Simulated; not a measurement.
# Ca2Ni4O6, r2SCAN: a self-consistent calculation at fixed positions

Program: an electronic-structure code (development build), plane waves with its own PAW datasets. The cell is a known structure type with other elements put in, then strained and with its atoms displaced. It was generated, and needn't be a real material.

## Input

Lengths are in Å, energies in eV and positions fractional. Keys for the starting density, mixing and convergence are left out.

```yaml
crystal:
  lattice:
    - [9.607165, 0.019584, 0.001993]
    - [0.008172, 4.009402, -0.000289]
    - [0.000702, -0.000244, 3.382659]
  atoms:
    - { symbol: Ca, position: [0.24754, 0.247953, 0.363734] }
    - { symbol: Ca, position: [0.747847, 0.751884, 0.657749] }
    - { symbol: Ni, position: [0.088488, 0.717095, 0.828435] }
    - { symbol: Ni, position: [0.412868, 0.769657, 0.85539] }
    - { symbol: Ni, position: [0.587223, 0.227979, 0.151221] }
    - { symbol: Ni, position: [0.919125, 0.254304, 0.157471] }
    - { symbol: O, position: [0.071695, 0.217682, 0.901869] }
    - { symbol: O, position: [0.431128, 0.260126, 0.868663] }
    - { symbol: O, position: [0.576382, 0.722559, 0.116924] }
    - { symbol: O, position: [0.919303, 0.73722, 0.120332] }
    - { symbol: O, position: [0.237375, 0.768624, 0.583268] }
    - { symbol: O, position: [0.750427, 0.256809, 0.383077] }
kpoints:
  mp_grid: { grid: [2, 5, 5], shift: [0.5, 0.5, 0.0] }
magnetization:
  spin_polarized: false
scf:
  occupations: { method: fermi_dirac }
  lower_state_search: "off"
hamiltonian:
  pseudopotentials: { kind: paw }
  xc: r2scan
basis:
  ecutwfc: 500
```

## Result

- Free energy: -30438.3909 eV per cell, -2536.5326 eV per atom (its zero depends on the PAW datasets)
- Energy extrapolated to zero smearing: -30438.3077 eV per cell
- Valence electrons: 128
- k-points at the start of the run: 25
- Spin: not polarised

Electrons near each atom are the smooth valence density's integral over a sphere (radii in Å: Ca 1.40, Ni 1.38, O 0.95). The spheres may overlap, only waves up to 11 Å⁻¹ are summed, and the values aren't ionic charges.

| Atom | Electrons |
|---|---|
| Ca 1 | 8.85 |
| Ca 2 | 8.82 |
| Ni 3 | 18.61 |
| Ni 4 | 18.19 |
| Ni 5 | 18.59 |
| Ni 6 | 18.73 |
| O 7 | 5.80 |
| O 8 | 5.75 |
| O 9 | 5.75 |
| O 10 | 5.74 |
| O 11 | 5.90 |
| O 12 | 5.86 |

Long-wave Fourier components of the smooth valence density, as its integral over the cell times exp(-iG·r), in electrons:

| h k l | d, Å | Re | Im |
|---|---|---|---|
| 1 0 0 | 9.607 | 0.65 | -0.13 |
| 2 0 0 | 4.804 | 16.6 | -1.96 |
| 0 1 0 | 4.009 | 0.40 | -0.23 |
| 1 1 0 | 3.705 | 13.3 | -0.54 |
| 1 -1 0 | 3.695 | -22.4 | 0.14 |
| 0 0 1 | 3.383 | 30.4 | -0.24 |
| 3 0 0 | 3.202 | -0.49 | 0.14 |
| 1 0 1 | 3.191 | 23.3 | 1.33 |
| 1 0 -1 | 3.190 | -27.0 | 1.61 |
| 2 1 0 | 3.084 | -0.55 | -0.58 |
| 2 -1 0 | 3.072 | -0.54 | 3.24 |
| 2 0 1 | 2.766 | 35.0 | 1.14 |
| 2 0 -1 | 2.765 | 33.0 | 1.27 |
| 0 1 -1 | 2.586 | 43.0 | 0.19 |

This state isn't known to be the ground state.
